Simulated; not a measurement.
# CsHgBr3, PBE: a self-consistent calculation at fixed positions

Program: an electronic-structure code (development build), plane waves with its own PAW datasets. The cell is strained, with displaced atoms. It was generated, and needn't be a real material.

## Input

Lengths are in Å, energies in eV and positions fractional. Keys for the starting density, mixing and convergence are left out.

```yaml
crystal:
  lattice:
    - [5.898813, 0.026566, 0.066504]
    - [0.026566, 5.694668, 0.034863]
    - [0.066504, 0.034863, 5.862826]
  atoms:
    - { symbol: Cs, position: [0.969776, 0.055831, 0.024721] }
    - { symbol: Hg, position: [0.542772, 0.514265, 0.514083] }
    - { symbol: Br, position: [0.985795, 0.480592, 0.556046] }
    - { symbol: Br, position: [0.481065, 0.979444, 0.522481] }
    - { symbol: Br, position: [0.535885, 0.498197, 0.000605] }
kpoints:
  mp_grid: { grid: [3, 3, 3], shift: [0.0, 0.0, 0.0] }
magnetization:
  spin_polarized: false
scf:
  occupations: { method: fermi_dirac }
  lower_state_search: "off"
hamiltonian:
  pseudopotentials: { kind: paw }
  xc: pbe
basis:
  ecutwfc: 420
```

## Result

- Free energy: -27838.5509 eV per cell, -5567.7102 eV per atom (its zero depends on the PAW datasets)
- Energy extrapolated to zero smearing: -27838.5341 eV per cell
- Valence electrons: 50
- k-points at the start of the run: 14
- Spin: not polarised

Electrons near each atom are the smooth valence density's integral over a sphere (radii in Å: Cs 1.40, Hg 1.40, Br 1.40). The spheres may overlap, only waves up to 11 Å⁻¹ are summed, and the values aren't ionic charges.

| Atom | Electrons |
|---|---|
| Cs 1 | 6.67 |
| Hg 2 | 18.41 |
| Br 3 | 6.04 |
| Br 4 | 6.03 |
| Br 5 | 6.02 |

Long-wave Fourier components of the smooth valence density, as its integral over the cell times exp(-iG·r), in electrons:

| h k l | d, Å | Re | Im |
|---|---|---|---|
| 1 0 0 | 5.897 | -15.9 | 6.93 |
| 0 0 1 | 5.861 | -16.1 | 3.25 |
| 0 1 0 | 5.694 | -16.7 | -0.66 |
| 1 0 1 | 4.205 | 15.0 | -3.09 |
| 1 1 0 | 4.115 | 14.7 | -9.09 |
| 1 0 -1 | 4.111 | 15.4 | -0.91 |
| 0 1 1 | 4.109 | 14.6 | -6.01 |
| 1 -1 0 | 4.078 | 14.4 | -1.09 |
| 0 1 -1 | 4.060 | 15.0 | -0.21 |
| 1 1 1 | 3.407 | 1.69 | 3.89 |
| 1 -1 1 | 3.359 | 0.31 | 2.32 |
| 1 -1 -1 | 3.337 | -0.69 | 4.28 |
| 1 1 -1 | 3.330 | -0.01 | 6.00 |
| 2 0 0 | 2.949 | 21.1 | -5.28 |

This state isn't known to be the ground state.
